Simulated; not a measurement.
# Bi4Au3Ba4, PBE: a self-consistent calculation at fixed positions

Program: an electronic-structure code (development build), plane waves with its own PAW datasets. The cell is a crystal's, with a point defect. It was generated, and needn't be a real material.

## Input

Lengths are in Å, energies in eV and positions fractional. Keys for the starting density, mixing and convergence are left out.

```yaml
crystal:
  lattice:
    - [7.362529, 4.057106, -0.46988]
    - [-2.638431, 4.376245, 0.150859]
    - [1.77504, 4.207229, 9.386979]
  atoms:
    - { symbol: Bi, position: [0.304332, 0.625608, 0.748952] }
    - { symbol: Bi, position: [0.797745, 0.118688, 0.756269] }
    - { symbol: Bi, position: [0.210807, 0.885589, 0.245208] }
    - { symbol: Bi, position: [0.706216, 0.377782, 0.25104] }
    - { symbol: Au, position: [0.49665, 0.502647, 0.000539] }
    - { symbol: Au, position: [0.249525, 0.254875, 0.493137] }
    - { symbol: Au, position: [0.746141, 0.748799, 0.502344] }
    - { symbol: Ba, position: [0.042658, 0.372364, 0.245393] }
    - { symbol: Ba, position: [0.538372, 0.883021, 0.247647] }
    - { symbol: Ba, position: [0.462072, 0.120079, 0.746983] }
    - { symbol: Ba, position: [0.955395, 0.614335, 0.749635] }
kpoints:
  mp_grid: { grid: [3, 4, 2], shift: [0.0, 0.5, 0.5] }
magnetization:
  spin_polarized: false
scf:
  occupations: { method: fermi_dirac }
  lower_state_search: "off"
hamiltonian:
  pseudopotentials: { kind: paw }
  xc: pbe
basis:
  ecutwfc: 420
```

## Result

- Free energy: -112827.0572 eV per cell, -10257.0052 eV per atom (its zero depends on the PAW datasets)
- Energy extrapolated to zero smearing: -112826.9220 eV per cell
- Valence electrons: 157
- k-points at the start of the run: 12
- Spin: not polarised

Electrons near each atom are the smooth valence density's integral over a sphere (radii in Å: Bi 1.40, Au 1.40, Ba 1.40). The spheres may overlap, only waves up to 11 Å⁻¹ are summed, and the values aren't ionic charges.

| Atom | Electrons |
|---|---|
| Bi 1 | 13.05 |
| Bi 2 | 13.06 |
| Bi 3 | 13.06 |
| Bi 4 | 13.05 |
| Au 5 | 17.66 |
| Au 6 | 17.65 |
| Au 7 | 17.65 |
| Ba 8 | 7.57 |
| Ba 9 | 7.58 |
| Ba 10 | 7.58 |
| Ba 11 | 7.57 |

Long-wave Fourier components of the smooth valence density, as its integral over the cell times exp(-iG·r), in electrons:

| h k l | d, Å | Re | Im |
|---|---|---|---|
| 0 0 1 | 9.492 | -17.1 | -0.57 |
| 1 0 0 | 7.977 | -19.2 | -0.18 |
| 1 0 1 | 7.367 | -18.4 | -0.40 |
| 1 0 -1 | 5.330 | -13.8 | -0.14 |
| 0 1 1 | 4.996 | -16.5 | -0.24 |
| 0 1 0 | 4.857 | -15.4 | -0.26 |
| 1 0 2 | 4.803 | -15.2 | -0.16 |
| 0 0 2 | 4.746 | -23.8 | 0.18 |
| 1 -1 0 | 4.422 | 13.6 | 1.84 |
| 1 1 1 | 4.290 | 13.2 | 1.08 |
| 2 0 1 | 4.182 | 10.0 | 3.05 |
| 1 -1 -1 | 4.181 | 4.23 | 0.25 |
| 0 1 2 | 4.085 | -13.2 | 0.91 |
| 2 0 0 | 3.989 | -30.5 | 1.96 |

This state isn't known to be the ground state.
